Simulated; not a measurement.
# CaSn3Pb3Y, r2SCAN: a self-consistent calculation at fixed positions

Program: an electronic-structure code (development build), plane waves with its own PAW datasets. The cell is a stack of two films. It was generated, and needn't be a real material.

## Input

Lengths are in Å, energies in eV and positions fractional. Keys for the starting density, mixing and convergence are left out.

```yaml
crystal:
  lattice:
    - [4.857331, 0.169838, -0.026507]
    - [0.169838, 4.505207, 0.100424]
    - [-0.057086, 0.216277, 10.05408]
  atoms:
    - { symbol: Ca, position: [0.405112, 0.34947, 0.112655] }
    - { symbol: Sn, position: [0.844445, 0.881194, 0.123264] }
    - { symbol: Sn, position: [0.407695, 0.912336, 0.341584] }
    - { symbol: Sn, position: [0.895271, 0.337548, 0.342668] }
    - { symbol: Pb, position: [0.251311, 0.272545, 0.637363] }
    - { symbol: Pb, position: [0.284379, 0.727318, 0.875938] }
    - { symbol: Pb, position: [0.856724, 0.772464, 0.636606] }
    - { symbol: "Y", position: [0.813579, 0.253686, 0.886906] }
kpoints:
  mp_grid: { grid: [4, 4, 2], shift: [0.5, 0.0, 0.0] }
magnetization:
  spin_polarized: false
scf:
  occupations: { method: fermi_dirac }
  lower_state_search: "off"
hamiltonian:
  pseudopotentials: { kind: paw }
  xc: r2scan
basis:
  ecutwfc: 500
```

## Result

- Free energy: -59560.1234 eV per cell, -7445.0154 eV per atom (its zero depends on the PAW datasets)
- Energy extrapolated to zero smearing: -59560.0478 eV per cell
- Valence electrons: 105
- k-points at the start of the run: 16
- Spin: not polarised

Electrons near each atom are the smooth valence density's integral over a sphere (radii in Å: Ca 1.40, Sn 1.40, Pb 1.40, Y 1.40). The spheres may overlap, only waves up to 11 Å⁻¹ are summed, and the values aren't ionic charges.

| Atom | Electrons |
|---|---|
| Ca 1 | 8.61 |
| Sn 2 | 12.37 |
| Sn 3 | 12.20 |
| Sn 4 | 12.17 |
| Pb 5 | 12.09 |
| Pb 6 | 12.20 |
| Pb 7 | 12.09 |
| Y 8 | 8.92 |

Long-wave Fourier components of the smooth valence density, as its integral over the cell times exp(-iG·r), in electrons:

| h k l | d, Å | Re | Im |
|---|---|---|---|
| 0 0 1 | 10.046 | 1.97 | -1.71 |
| 0 0 2 | 5.023 | -9.45 | -1.05 |
| 1 0 0 | 4.847 | 6.67 | 0.07 |
| 0 1 0 | 4.493 | 5.48 | 0.55 |
| 1 0 -1 | 4.389 | -11.8 | -3.00 |
| 1 0 1 | 4.343 | 4.74 | 7.48 |
| 0 1 1 | 4.171 | -4.46 | -2.47 |
| 0 1 -1 | 4.035 | 3.22 | 10.5 |
| 1 0 -2 | 3.512 | -5.71 | 5.72 |
| 1 0 2 | 3.465 | 3.85 | -4.51 |
| 0 1 2 | 3.425 | -0.29 | -2.03 |
| 1 1 0 | 3.422 | -4.38 | 2.35 |
| 0 0 3 | 3.349 | 13.5 | 5.20 |
| 0 1 -2 | 3.277 | -2.96 | 1.56 |

This state isn't known to be the ground state.
